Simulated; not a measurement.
# Li2O4Ti2, r2SCAN: a self-consistent calculation at fixed positions

Program: an electronic-structure code (development build), plane waves with its own PAW datasets. The cell is a known structure type with other elements put in, at an estimated volume. It was generated, and needn't be a real material.

## Input

Lengths are in Å, energies in eV and positions fractional. Keys for the starting density, mixing and convergence are left out.

```yaml
crystal:
  lattice:
    - [2.95050735, 0.0, 0.0]
    - [-2.95050634, 5.11043441, 0.0]
    - [0.0, -1.70347476, 4.93084651]
  atoms:
    - { symbol: Li, position: [0.0, 0.0, 0.0] }
    - { symbol: Li, position: [0.0, 0.5, 0.0] }
    - { symbol: O, position: [0.234, 0.234, 0.702] }
    - { symbol: O, position: [0.234, 0.734, 0.702] }
    - { symbol: O, position: [0.766, 0.266, 0.298] }
    - { symbol: O, position: [0.766, 0.766, 0.298] }
    - { symbol: Ti, position: [0.5, 0.0, 0.5] }
    - { symbol: Ti, position: [0.5, 0.5, 0.5] }
kpoints:
  mp_grid: { grid: [7, 4, 4], shift: [0.5, 0.5, 0.0] }
magnetization:
  spin_polarized: true
scf:
  occupations: { method: cold, width: 0.0207 }
hamiltonian:
  pseudopotentials: { kind: paw }
  xc: r2scan
basis:
  ecutwfc: 500
```

## Result

- Free energy: -7704.6957 eV per cell, -963.0870 eV per atom (its zero depends on the PAW datasets)
- Energy extrapolated to zero smearing: -7704.6958 eV per cell
- Valence electrons: 54
- k-points at the start of the run: 56
- Spin: collinear
- Total spin moment of the cell: about 2.0 μB

Electrons near each atom are the smooth valence density's integral over a sphere (radii in Å: Li 1.40, O 0.95, Ti 1.40). The spheres may overlap, only waves up to 11 Å⁻¹ are summed, and the values aren't ionic charges. The spin moments are the program's own, from other spheres that don't overlap.

| Atom | Electrons | Spin moment, μB |
|---|---|---|
| Li 1 | 2.92 | 0.00 |
| Li 2 | 2.92 | 0.00 |
| O 3 | 5.85 | 0.01 |
| O 4 | 5.85 | 0.01 |
| O 5 | 5.85 | 0.01 |
| O 6 | 5.85 | 0.01 |
| Ti 7 | 12.15 | 0.64 |
| Ti 8 | 12.15 | 0.64 |

Long-wave Fourier components of the smooth valence density, as the integral over the cell of the density times exp(-iG·r), in electrons:

| h k l | d, Å | Re | Im |
|---|---|---|---|
| 0 0 1 | 4.931 | -21.0 | 0.00 |
| 0 2 -1 | 2.518 | -7.61 | 0.00 |
| 1 0 0 | 2.518 | -7.61 | 0.00 |
| 1 -2 0 | 2.518 | -7.61 | 0.00 |
| 0 0 2 | 2.465 | 2.67 | 0.00 |
| 0 2 0 | 2.415 | 0.35 | 0.00 |
| 1 0 -1 | 2.415 | 0.35 | 0.00 |
| 1 -2 1 | 2.415 | 0.35 | 0.00 |
| 0 2 -2 | 2.102 | 25.5 | 0.00 |
| 1 0 1 | 2.102 | 25.5 | 0.00 |
| 1 -2 -1 | 2.102 | 25.5 | 0.00 |
| 0 2 1 | 1.934 | -0.69 | 0.00 |
| 1 0 -2 | 1.934 | -0.70 | 0.00 |
| 1 -2 2 | 1.934 | -0.69 | 0.00 |

This state isn't known to be the ground state.
